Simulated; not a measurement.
# Br2F8K2, LDA: a self-consistent calculation at fixed positions

Program: an electronic-structure code (development build), plane waves with its own PAW datasets. The cell is a known structure type with other elements put in, at an estimated volume. It was generated, and needn't be a real material.

## Input

Lengths are in Å, energies in eV and positions fractional. Keys for the starting density, mixing and convergence are left out.

```yaml
crystal:
  lattice:
    - [0.0, 6.304262, 0.0]
    - [6.304262, 0.0, 0.0]
    - [3.152131, 3.152131, -5.702225]
  atoms:
    - { symbol: Br, position: [0.5, 0.0, 0.0] }
    - { symbol: Br, position: [0.0, 0.5, 0.0] }
    - { symbol: F, position: [0.7652, 0.2652, 0.7676] }
    - { symbol: F, position: [0.2652, 0.4672, 0.7676] }
    - { symbol: F, position: [0.4672, 0.9672, 0.7676] }
    - { symbol: F, position: [0.9672, 0.7652, 0.7676] }
    - { symbol: F, position: [0.7348, 0.5328, 0.2324] }
    - { symbol: F, position: [0.2348, 0.7348, 0.2324] }
    - { symbol: F, position: [0.0328, 0.2348, 0.2324] }
    - { symbol: F, position: [0.5328, 0.0328, 0.2324] }
    - { symbol: K, position: [0.0, 0.0, 0.0] }
    - { symbol: K, position: [0.5, 0.5, 0.0] }
kpoints:
  mp_grid: { grid: [3, 3, 3], shift: [0.0, 0.0, 0.0] }
magnetization:
  spin_polarized: false
scf:
  occupations: { method: fermi_dirac }
  lower_state_search: "off"
hamiltonian:
  pseudopotentials: { kind: paw }
  xc: lda
basis:
  ecutwfc: 420
```

## Result

- Free energy: -14726.4145 eV per cell, -1227.2012 eV per atom (its zero depends on the PAW datasets)
- Energy extrapolated to zero smearing: -14726.4145 eV per cell
- Valence electrons: 88
- k-points at the start of the run: 6
- Spin: not polarised

Electrons near each atom are the smooth valence density's integral over a sphere (radii in Å: Br 1.40, F 0.96, K 1.40). The spheres may overlap, only waves up to 11 Å⁻¹ are summed, and the values aren't ionic charges.

| Atom | Electrons |
|---|---|
| Br 1 | 6.91 |
| Br 2 | 6.91 |
| F 3 | 6.66 |
| F 4 | 6.66 |
| F 5 | 6.66 |
| F 6 | 6.66 |
| F 7 | 6.66 |
| F 8 | 6.66 |
| F 9 | 6.66 |
| F 10 | 6.66 |
| K 11 | 7.86 |
| K 12 | 7.86 |

Long-wave Fourier components of the smooth valence density, as its integral over the cell times exp(-iG·r), in electrons:

| h k l | d, Å | Re | Im |
|---|---|---|---|
| 0 0 1 | 5.702 | 30.5 | 0.00 |
| 1 1 1 | 4.458 | -13.1 | 0.00 |
| 1 -1 0 | 4.458 | -13.1 | 0.00 |
| 1 1 0 | 3.512 | 3.11 | 0.00 |
| 1 1 2 | 3.512 | 3.11 | 0.00 |
| 1 -1 1 | 3.512 | 3.11 | 0.00 |
| 1 -1 -1 | 3.512 | 3.11 | 0.00 |
| 0 2 1 | 3.152 | 2.71 | 0.00 |
| 2 0 1 | 3.152 | 2.71 | 0.00 |
| 0 0 2 | 2.851 | -26.5 | 0.00 |
| 0 2 0 | 2.759 | 12.1 | 0.00 |
| 0 2 2 | 2.759 | 12.1 | 0.00 |
| 2 0 0 | 2.759 | 12.1 | 0.00 |
| 2 0 2 | 2.759 | 12.1 | 0.00 |

This state isn't known to be the ground state.
